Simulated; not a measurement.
# Mg4, a composed functional: a self-consistent calculation at fixed positions

Program: an electronic-structure code (development build), plane waves with its own PAW datasets. The cell is strained, with displaced atoms. It was generated, and needn't be a real material.

## Input

Lengths are in Å, energies in eV and positions fractional. Keys for the starting density, mixing and convergence are left out.

```yaml
crystal:
  lattice:
    - [4.693966, 2.816778, -0.009977]
    - [-1.632823, 2.934847, -0.012262]
    - [0.001855, -0.021919, 5.286811]
  atoms:
    - { symbol: Mg, position: [0.222821, 0.49424, 0.209432] }
    - { symbol: Mg, position: [0.684378, 0.003963, 0.174459] }
    - { symbol: Mg, position: [0.328446, 0.985633, 0.799938] }
    - { symbol: Mg, position: [0.866497, 0.541004, 0.703977] }
kpoints:
  mp_grid: { grid: [2, 4, 2], shift: [0, 0, 0] }
magnetization:
  spin_polarized: false
scf:
  occupations: { method: fermi_dirac }
hamiltonian:
  pseudopotentials: { kind: paw }
  xc:
    exchange: pbe
    correlation: pbe
    exx: { coeff: 0.376, omega: 0.319 }
basis:
  ecutwfc: 420
```

## Result

The hybrid ran on the mesh above. Its free energy and density were then corrected to a 4×5×4 mesh, by adding the change that a PBE run showed between the two meshes.

- Free energy: -7696.2672 eV per cell, -1924.0668 eV per atom (its zero depends on the PAW datasets)
- Valence electrons: 40
- k-points at the start of the run: 12
- Spin: not polarised

Electrons near each atom are the smooth valence density's integral over a sphere (radii in Å: Mg 1.40). The spheres may overlap, only waves up to 11 Å⁻¹ are summed, and the values aren't ionic charges.

| Atom | Electrons |
|---|---|
| Mg 1 | 8.88 |
| Mg 2 | 8.85 |
| Mg 3 | 8.91 |
| Mg 4 | 8.81 |

Long-wave Fourier components of the smooth valence density, as its integral over the cell times exp(-iG·r), in electrons:

| h k l | d, Å | Re | Im |
|---|---|---|---|
| 1 0 0 | 5.471 | -0.32 | -1.83 |
| 0 0 1 | 5.287 | 6.41 | 0.46 |
| 1 0 -1 | 3.808 | -3.64 | -5.47 |
| 1 0 1 | 3.795 | -3.86 | 0.53 |
| 0 1 0 | 3.357 | 0.23 | 2.11 |
| 1 1 0 | 2.904 | -12.6 | 3.04 |
| 0 1 -1 | 2.843 | 8.11 | -1.11 |
| 0 1 1 | 2.824 | 2.77 | 0.21 |
| 1 -1 0 | 2.820 | -10.7 | 1.18 |
| 2 0 0 | 2.736 | -15.4 | 5.13 |
| 0 0 2 | 2.643 | -20.6 | -8.38 |
| 1 1 -1 | 2.554 | -21.4 | 7.72 |
| 1 1 1 | 2.536 | 19.9 | -0.62 |
| 1 -1 1 | 2.493 | 20.2 | 1.32 |

This state isn't known to be the ground state.
